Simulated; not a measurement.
# Tl4Ca2O8, a composed functional: a self-consistent calculation at fixed positions

Program: an electronic-structure code (development build), plane waves with its own PAW datasets. The cell is a slab in vacuum. It was generated, and needn't be a real material.

## Input

Lengths are in Å, energies in eV and positions fractional. Keys for the starting density, mixing and convergence are left out.

```yaml
crystal:
  lattice:
    - [10.664411, 0.0, 0.0]
    - [0.005122, 3.378666, 0.0]
    - [0.0, 0.0, 22.06261366]
  atoms:
    - { symbol: Tl, position: [0.919152, 0.467836, 0.43198643] }
    - { symbol: Tl, position: [0.422825, 0.015797, 0.54668588] }
    - { symbol: Tl, position: [0.077198, 0.995255, 0.55139842] }
    - { symbol: Tl, position: [0.573273, 0.513803, 0.4258868] }
    - { symbol: Ca, position: [0.733585, 0.51433, 0.5630735] }
    - { symbol: Ca, position: [0.24358, 0.949264, 0.41949512] }
    - { symbol: O, position: [0.376074, 0.453621, 0.46783307] }
    - { symbol: O, position: [0.858678, 0.951508, 0.50610251] }
    - { symbol: O, position: [0.622947, 0.970261, 0.50700861] }
    - { symbol: O, position: [0.130237, 0.480991, 0.46369484] }
    - { symbol: O, position: [0.99967, 0.476128, 0.61425015] }
    - { symbol: O, position: [0.502174, 0.479747, 0.61473286] }
    - { symbol: O, position: [0.745593, 0.484481, 0.38526714] }
    - { symbol: O, position: [0.245391, 0.966393, 0.60160561] }
kpoints:
  mp_grid: { grid: [2, 5, 1], shift: [0.5, 0.0, 0.0] }
magnetization:
  spin_polarized: false
scf:
  occupations: { method: fermi_dirac, width: 0.0725 }
  lower_state_search: "off"
hamiltonian:
  pseudopotentials: { kind: paw }
  xc: { exchange: r2scan, correlation: pbe }
efield:
  axis: 3
  dipole_correction: true
  amplitude: -0.114
basis:
  ecutwfc: 500
```

## Result

- Free energy: -54008.3761 eV per cell, -3857.7411 eV per atom (its zero depends on the PAW datasets)
- Energy extrapolated to zero smearing: -54008.2864 eV per cell
- Valence electrons: 120
- k-points at the start of the run: 5
- Spin: not polarised

Electrons near each atom are the smooth valence density's integral over a sphere (radii in Å: Tl 1.40, Ca 1.40, O 0.95). The spheres may overlap, only waves up to 11 Å⁻¹ are summed, and the values aren't ionic charges.

| Atom | Electrons |
|---|---|
| Tl 1 | 11.20 |
| Tl 2 | 11.14 |
| Tl 3 | 11.17 |
| Tl 4 | 11.25 |
| Ca 5 | 8.39 |
| Ca 6 | 8.51 |
| O 7 | 5.59 |
| O 8 | 5.56 |
| O 9 | 5.60 |
| O 10 | 5.59 |
| O 11 | 5.41 |
| O 12 | 5.40 |
| O 13 | 5.57 |
| O 14 | 5.44 |

Long-wave Fourier components of the smooth valence density, as its integral over the cell times exp(-iG·r), in electrons:

| h k l | d, Å | Re | Im |
|---|---|---|---|
| 0 0 1 | 22.063 | -107 | 1.41 |
| 0 0 2 | 11.031 | 73.4 | -1.51 |
| 1 0 0 | 10.664 | -1.52 | 0.40 |
| 1 0 1 | 9.601 | 7.26 | 0.26 |
| 1 0 -1 | 9.601 | -4.53 | -0.39 |
| 1 0 2 | 7.667 | -9.38 | -0.91 |
| 1 0 -2 | 7.667 | 7.39 | -0.23 |
| 0 0 3 | 7.354 | -31.9 | -0.05 |
| 1 0 3 | 6.054 | 6.63 | 0.60 |
| 1 0 -3 | 6.054 | -5.34 | 0.80 |
| 0 0 4 | 5.516 | -3.37 | 2.31 |
| 2 0 0 | 5.332 | 6.65 | -2.53 |
| 2 0 1 | 5.183 | -5.62 | 9.16 |
| 2 0 -1 | 5.183 | -6.52 | -5.24 |

This state isn't known to be the ground state.
